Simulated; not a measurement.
# CeCu2Si2, r2SCAN: a self-consistent calculation at fixed positions

Program: an electronic-structure code (development build), plane waves with its own PAW datasets. The cell is strained, with displaced atoms. It was generated, and needn't be a real material.

## Input

Lengths are in Å, energies in eV and positions fractional. Keys for the starting density, mixing and convergence are left out.

```yaml
crystal:
  lattice:
    - [0.029597, 4.121676, 0.031077]
    - [4.163747, 0.029597, -0.001881]
    - [2.09895, 2.038006, -4.905422]
  atoms:
    - { symbol: Ce, position: [0.991881, 0.973, 0.991469], spin: 1.0 }
    - { symbol: Cu, position: [0.756692, 0.238648, 0.49364], spin: 1.0 }
    - { symbol: Cu, position: [0.236921, 0.725651, 0.514454], spin: 1.0 }
    - { symbol: Si, position: [0.360784, 0.372319, 0.23675] }
    - { symbol: Si, position: [0.588934, 0.584334, 0.769774] }
kpoints:
  mp_grid: { grid: [5, 5, 4], shift: [0.5, 0.5, 0.0] }
magnetization:
  spin_polarized: true
scf:
  occupations: { method: fermi_dirac }
hamiltonian:
  pseudopotentials: { kind: paw }
  xc: r2scan
basis:
  ecutwfc: 500
```

## Result

- Free energy: -21133.2032 eV per cell, -4226.6406 eV per atom (its zero depends on the PAW datasets)
- Energy extrapolated to zero smearing: -21133.1620 eV per cell
- Valence electrons: 58
- k-points at the start of the run: 51
- Spin: collinear
- Total spin moment of the cell: about 0.8 μB

Electrons near each atom are the smooth valence density's integral over a sphere (radii in Å: Ce 1.40, Cu 1.40, Si 1.40). The spheres may overlap, only waves up to 11 Å⁻¹ are summed, and the values aren't ionic charges. The spin moments are the program's own, from other spheres that don't overlap.

| Atom | Electrons | Spin moment, μB |
|---|---|---|
| Ce 1 | 9.35 | 0.78 |
| Cu 2 | 18.76 | 0.00 |
| Cu 3 | 18.77 | 0.00 |
| Si 4 | 3.63 | -0.01 |
| Si 5 | 3.64 | -0.01 |

Long-wave Fourier components of the smooth valence density, as its integral over the cell times exp(-iG·r), in electrons:

| h k l | d, Å | Re | Im |
|---|---|---|---|
| 0 0 1 | 4.920 | -25.4 | 1.30 |
| 0 1 1 | 3.836 | 2.87 | 1.07 |
| 0 1 0 | 3.833 | 2.09 | 0.54 |
| 1 0 0 | 3.822 | 5.60 | -0.09 |
| 1 0 1 | 3.781 | 3.73 | 0.29 |
| 1 1 1 | 2.950 | -22.6 | -1.32 |
| 1 -1 0 | 2.908 | -22.5 | 2.21 |
| 1 0 -1 | 2.585 | 0.63 | -0.04 |
| 0 1 2 | 2.578 | 6.46 | 1.14 |
| 0 1 -1 | 2.575 | 6.80 | 0.88 |
| 1 0 2 | 2.547 | 2.05 | 0.66 |
| 1 1 0 | 2.541 | 29.8 | 4.28 |
| 1 1 2 | 2.519 | 29.6 | 3.17 |
| 1 -1 -1 | 2.516 | 29.6 | -2.31 |

This state isn't known to be the ground state. An open f shell has many self-consistent states, and a run often ends in a higher one.
